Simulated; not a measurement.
# O, PBE: a self-consistent calculation at fixed positions

Program: an electronic-structure code (development build), plane waves with its own PAW datasets. The system is an isolated atom, molecule or cluster in a periodic box.

## Input

Lengths are in Å, energies in eV and positions fractional. Keys for the starting density, mixing and convergence are left out.

```yaml
crystal:
  lattice:
    - [11.892978, 0.0, 0.0]
    - [0.0, 11.563347, 0.0]
    - [0.0, 0.0, 8.680301]
  atoms:
    - { symbol: O, position: [0.447836, 0.947281, 0.68575] }
kpoints:
  mp_grid: { grid: [1, 1, 1], shift: [0.0, 0.0, 0.0] }
magnetization:
  spin_polarized: false
scf:
  occupations: { method: cold, width: 0.012 }
  lower_state_search: "off"
hamiltonian:
  pseudopotentials: { kind: paw }
  xc: pbe
basis:
  ecutwfc: 420
```

## Result

- Free energy: -559.9664 eV per cell, -559.9664 eV per atom (its zero depends on the PAW datasets)
- Energy extrapolated to zero smearing: -559.9635 eV per cell
- Valence electrons: 6
- k-points at the start of the run: 1
- Spin: not polarised

Electrons near each atom are the smooth valence density's integral over a sphere (radii in Å: O 0.95). The spheres may overlap, only waves up to 11 Å⁻¹ are summed, and the values aren't ionic charges.

| Atom | Electrons |
|---|---|
| O 1 | 5.00 |

Long-wave Fourier components of the smooth valence density, as its integral over the cell times exp(-iG·r), in electrons:

| h k l | d, Å | Re | Im |
|---|---|---|---|
| 1 0 0 | 11.893 | -5.54 | -1.88 |
| 0 1 0 | 11.563 | 5.52 | 1.90 |
| 0 0 1 | 8.680 | -2.25 | 5.26 |
| 1 1 0 | 8.291 | -4.51 | -3.49 |
| 1 -1 0 | 8.291 | -5.70 | 0.02 |
| 1 0 1 | 7.011 | 3.73 | -4.16 |
| 1 0 -1 | 7.011 | 0.42 | 5.57 |
| 0 1 1 | 6.942 | -3.74 | 4.14 |
| 0 1 -1 | 6.942 | -0.40 | -5.56 |
| 1 1 1 | 5.995 | 4.76 | -2.65 |
| 1 1 -1 | 5.995 | -1.37 | 5.27 |
| 1 -1 1 | 5.995 | 2.12 | -5.01 |
| 1 -1 -1 | 5.995 | 2.16 | 5.00 |
| 2 0 0 | 5.947 | 4.31 | 3.31 |

This state isn't known to be the ground state.
